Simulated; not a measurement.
# BC2NAgHg2Ti, r2SCAN: a self-consistent calculation at fixed positions

Program: an electronic-structure code (development build), plane waves with its own PAW datasets. The cell is a stack of two films. It was generated, and needn't be a real material.

## Input

Lengths are in Å, energies in eV and positions fractional. Keys for the starting density, mixing and convergence are left out.

```yaml
crystal:
  lattice:
    - [3.288486, -0.032456, -0.01408]
    - [0.033028, -3.400291, -0.081541]
    - [-0.039057, 0.222278, 9.371471]
  atoms:
    - { symbol: B, position: [0.989783, 0.771134, 0.027014] }
    - { symbol: C, position: [0.007905, 0.270681, 0.197423] }
    - { symbol: C, position: [0.505389, 0.265894, 0.143608] }
    - { symbol: "N", position: [0.488416, 0.766144, 0.085197] }
    - { symbol: Ag, position: [0.749206, 0.355041, 0.415868] }
    - { symbol: Hg, position: [0.234993, 0.869742, 0.417135] }
    - { symbol: Hg, position: [0.246119, 0.356331, 0.765179] }
    - { symbol: Ti, position: [0.746769, 0.845239, 0.76924] }
kpoints:
  mp_grid: { grid: [6, 5, 2], shift: [0.5, 0.0, 0.0] }
magnetization:
  spin_polarized: true
scf:
  occupations: { method: fermi_dirac }
hamiltonian:
  pseudopotentials: { kind: paw }
  xc: r2scan
basis:
  ecutwfc: 500
```

## Result

- Free energy: -38791.7725 eV per cell, -4848.9716 eV per atom (its zero depends on the PAW datasets)
- Energy extrapolated to zero smearing: -38791.7000 eV per cell
- Valence electrons: 87
- k-points at the start of the run: 30
- Spin: collinear
- Total spin moment of the cell: about -0.3 μB

Electrons near each atom are the smooth valence density's integral over a sphere (radii in Å: B 1.15, C 1.06, N 1.02, Ag 1.40, Hg 1.40, Ti 1.40). The spheres may overlap, only waves up to 11 Å⁻¹ are summed, and the values aren't ionic charges. The spin moments are the program's own, from other spheres that don't overlap.

| Atom | Electrons | Spin moment, μB |
|---|---|---|
| B 1 | 2.60 | 0.01 |
| C 2 | 3.67 | -0.19 |
| C 3 | 3.66 | 0.05 |
| N 4 | 4.86 | -0.05 |
| Ag 5 | 18.92 | -0.01 |
| Hg 6 | 19.24 | -0.01 |
| Hg 7 | 19.27 | 0.00 |
| Ti 8 | 11.53 | 0.00 |

Long-wave Fourier components of the smooth valence density, as its integral over the cell times exp(-iG·r), in electrons:

| h k l | d, Å | Re | Im |
|---|---|---|---|
| 0 0 1 | 9.363 | -18.5 | 2.08 |
| 0 0 2 | 4.682 | -8.44 | 23.9 |
| 0 1 0 | 3.397 | -3.06 | -4.89 |
| 1 0 0 | 3.288 | -0.60 | -5.76 |
| 0 1 -1 | 3.243 | -2.28 | 6.61 |
| 0 1 1 | 3.146 | 0.63 | -1.36 |
| 0 0 3 | 3.121 | -9.36 | -48.9 |
| 1 0 -1 | 3.110 | -8.59 | -1.14 |
| 1 0 1 | 3.095 | 2.17 | 0.21 |
| 0 1 -2 | 2.814 | 3.45 | 7.69 |
| 1 0 -2 | 2.700 | -1.24 | 0.67 |
| 0 1 2 | 2.689 | 5.19 | 7.54 |
| 1 0 2 | 2.681 | -1.36 | 8.56 |
| 1 1 0 | 2.386 | 3.19 | -5.18 |

This state isn't known to be the ground state.
